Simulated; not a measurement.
# Co2Na2Te2, a composed functional: a self-consistent calculation at fixed positions

Program: an electronic-structure code (development build), plane waves with its own PAW datasets. The cell is a known structure type with other elements put in, at an estimated volume. It was generated, and needn't be a real material.

## Input

Lengths are in Å, energies in eV and positions fractional. Keys for the starting density, mixing and convergence are left out.

```yaml
crystal:
  lattice:
    - [2.084551, 3.610545, 0.0]
    - [-2.084551, 3.610545, 0.0]
    - [0.0, 0.0, 9.301023]
  atoms:
    - { symbol: Co, position: [0.3333, 0.3334, 0.75] }
    - { symbol: Co, position: [0.6666, 0.6667, 0.25] }
    - { symbol: Na, position: [0.0, 0.0, 0.0] }
    - { symbol: Na, position: [0.0, 0.0, 0.5] }
    - { symbol: Te, position: [0.3333, 0.3334, 0.25] }
    - { symbol: Te, position: [0.6666, 0.6667, 0.75] }
kpoints:
  mp_grid: { grid: [4, 4, 1], shift: [0, 0, 0] }
magnetization:
  spin_polarized: false
scf:
  occupations: { method: gaussian, width: 0.0373 }
hamiltonian:
  pseudopotentials: { kind: paw }
  xc: { preset: r2scan0, exx: 0.112 }
basis:
  ecutwfc: 500
```

## Result

The hybrid ran on the mesh above. Its free energy and density were then corrected to a 5×5×2 mesh, by adding the change that an r2SCAN run showed between the two meshes.

- Free energy: -27226.2932 eV per cell, -4537.7155 eV per atom (its zero depends on the PAW datasets)
- Valence electrons: 84
- k-points at the start of the run: 7
- Spin: not polarised

Electrons near each atom are the smooth valence density's integral over a sphere (radii in Å: Co 1.39, Na 1.40, Te 1.40). The spheres may overlap, only waves up to 11 Å⁻¹ are summed, and the values aren't ionic charges.

| Atom | Electrons |
|---|---|
| Co 1 | 16.83 |
| Co 2 | 16.83 |
| Na 3 | 8.19 |
| Na 4 | 8.19 |
| Te 5 | 14.33 |
| Te 6 | 14.33 |

Long-wave Fourier components of the smooth valence density, as its integral over the cell times exp(-iG·r), in electrons:

| h k l | d, Å | Re | Im |
|---|---|---|---|
| 0 0 2 | 4.651 | -39.6 | 0.00 |
| 0 1 0 | 3.611 | -10.4 | 0.01 |
| 1 0 0 | 3.611 | -10.4 | -0.01 |
| 1 1 0 | 3.611 | -10.4 | 0.00 |
| 0 1 1 | 3.366 | 5.36 | 0.00 |
| 0 1 -1 | 3.366 | -5.36 | 0.00 |
| 1 0 1 | 3.366 | 5.36 | 0.00 |
| 1 0 -1 | 3.366 | -5.36 | 0.00 |
| 1 1 1 | 3.366 | -5.35 | 0.00 |
| 1 1 -1 | 3.366 | 5.35 | 0.00 |
| 0 1 2 | 2.852 | 34.3 | -0.01 |
| 0 1 -2 | 2.852 | 34.3 | -0.01 |
| 1 0 2 | 2.852 | 34.3 | 0.01 |
| 1 0 -2 | 2.852 | 34.3 | 0.01 |

This state isn't known to be the ground state.
